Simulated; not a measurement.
# Ag2Ge2Ca, revPBE with spin-orbit coupling: a self-consistent calculation at fixed positions

Program: an electronic-structure code (development build), plane waves with its own PAW datasets. The cell is strained, with displaced atoms. It was generated, and needn't be a real material.

## Input

Lengths are in Å, energies in eV and positions fractional. Keys for the starting density, mixing and convergence are left out.

```yaml
crystal:
  lattice:
    - [0.002032, 4.159858, 0.004245]
    - [4.358153, 0.002032, -0.025192]
    - [2.211889, 2.075588, -5.283784]
  atoms:
    - { symbol: Ag, position: [0.760209, 0.241189, 0.496746] }
    - { symbol: Ag, position: [0.263361, 0.734155, 0.502007] }
    - { symbol: Ge, position: [0.385399, 0.401753, 0.220791] }
    - { symbol: Ge, position: [0.581886, 0.632482, 0.795448] }
    - { symbol: Ca, position: [0.996365, 0.998477, 0.995931] }
kpoints:
  mp_grid: { grid: [5, 5, 4], shift: [0.5, 0.5, 0.0] }
magnetization:
  noncollinear: true
  spin_orbit: true
scf:
  occupations: { method: fermi_dirac }
hamiltonian:
  pseudopotentials: { kind: paw_fr }
  xc: revpbe
basis:
  ecutwfc: 420
```

## Result

- Free energy: -25616.4277 eV per cell, -5123.2855 eV per atom (its zero depends on the PAW datasets)
- Energy extrapolated to zero smearing: -25616.4048 eV per cell
- Valence electrons: 76
- k-points at the start of the run: 51
- Spin: spinor wavefunctions, with every site's spin moment under 0.01 μB

Electrons near each atom are the smooth valence density's integral over a sphere (radii in Å: Ag 1.40, Ge 1.40, Ca 1.40). The spheres may overlap, only waves up to 11 Å⁻¹ are summed, and the values aren't ionic charges.

| Atom | Electrons |
|---|---|
| Ag 1 | 18.28 |
| Ag 2 | 18.27 |
| Ge 3 | 13.31 |
| Ge 4 | 13.28 |
| Ca 5 | 8.47 |

Long-wave Fourier components of the smooth valence density, as its integral over the cell times exp(-iG·r), in electrons:

| h k l | d, Å | Re | Im |
|---|---|---|---|
| 0 0 1 | 5.273 | -19.3 | -0.21 |
| 0 1 1 | 4.045 | -11.0 | 3.16 |
| 0 1 0 | 4.011 | -10.4 | 1.82 |
| 1 0 0 | 3.872 | -11.4 | -1.66 |
| 1 0 1 | 3.867 | -9.02 | -0.58 |
| 1 1 1 | 3.010 | -0.38 | -0.94 |
| 1 -1 0 | 3.008 | -0.58 | 7.94 |
| 0 1 2 | 2.752 | 12.0 | -1.05 |
| 0 1 -1 | 2.720 | 14.6 | -0.50 |
| 1 0 -1 | 2.688 | 11.6 | 1.03 |
| 1 0 2 | 2.682 | 12.4 | 0.45 |
| 0 0 2 | 2.636 | 11.8 | 2.06 |
| 1 -1 -1 | 2.623 | 33.0 | -2.03 |
| 1 1 2 | 2.622 | 31.7 | 0.21 |

This state isn't known to be the ground state.
